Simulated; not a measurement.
# AlAg2Br, a composed functional: a self-consistent calculation at fixed positions

Program: an electronic-structure code (development build), plane waves with its own PAW datasets. The cell is a known structure type with other elements put in, then strained and with its atoms displaced. It was generated, and needn't be a real material.

## Input

Lengths are in Å, energies in eV and positions fractional. Keys for the starting density, mixing and convergence are left out.

```yaml
crystal:
  lattice:
    - [0.023274, 3.428649, 3.409983]
    - [3.437244, -0.01239, 3.445646]
    - [3.462744, 3.489812, -0.037889]
  atoms:
    - { symbol: Al, position: [0.98545, 0.962827, 0.058994] }
    - { symbol: Ag, position: [0.236013, 0.23799, 0.27075] }
    - { symbol: Ag, position: [0.732664, 0.767039, 0.739138] }
    - { symbol: Br, position: [0.471296, 0.524606, 0.509935] }
kpoints:
  mp_grid: { grid: [5, 5, 5], shift: [0.5, 0.5, 0.0] }
magnetization:
  spin_polarized: false
scf:
  occupations: { method: gaussian, width: 0.038 }
  lower_state_search: "off"
hamiltonian:
  pseudopotentials: { kind: paw }
  xc: { exchange: rpw86, correlation: pbe }
basis:
  ecutwfc: 420
```

## Result

- Free energy: -18637.7755 eV per cell, -4659.4439 eV per atom (its zero depends on the PAW datasets)
- Energy extrapolated to zero smearing: -18637.7747 eV per cell
- Valence electrons: 48
- k-points at the start of the run: 63
- Spin: not polarised

Electrons near each atom are the smooth valence density's integral over a sphere (radii in Å: Al 1.40, Ag 1.40, Br 1.40). The spheres may overlap, only waves up to 11 Å⁻¹ are summed, and the values aren't ionic charges.

| Atom | Electrons |
|---|---|
| Al 1 | 1.82 |
| Ag 2 | 17.97 |
| Ag 3 | 17.97 |
| Br 4 | 6.04 |

Long-wave Fourier components of the smooth valence density, as its integral over the cell times exp(-iG·r), in electrons:

| h k l | d, Å | Re | Im |
|---|---|---|---|
| 0 0 1 | 4.032 | -6.11 | -0.06 |
| 0 1 0 | 3.992 | -0.33 | 0.85 |
| 1 1 1 | 3.973 | -2.51 | 0.13 |
| 1 0 0 | 3.938 | -3.29 | -0.67 |
| 1 0 1 | 3.465 | -23.2 | -1.70 |
| 1 1 0 | 3.446 | -23.2 | -1.90 |
| 0 1 1 | 3.438 | -23.3 | 0.42 |
| 0 1 -1 | 2.470 | 22.9 | 0.19 |
| 1 1 2 | 2.458 | 23.0 | 0.23 |
| 1 0 -1 | 2.434 | 22.6 | 3.16 |
| 1 2 1 | 2.433 | 22.8 | 0.43 |
| 1 -1 0 | 2.423 | 22.5 | 2.95 |
| 2 1 1 | 2.418 | 22.5 | 3.38 |
| 1 0 2 | 2.107 | 2.67 | 0.10 |

This state isn't known to be the ground state.
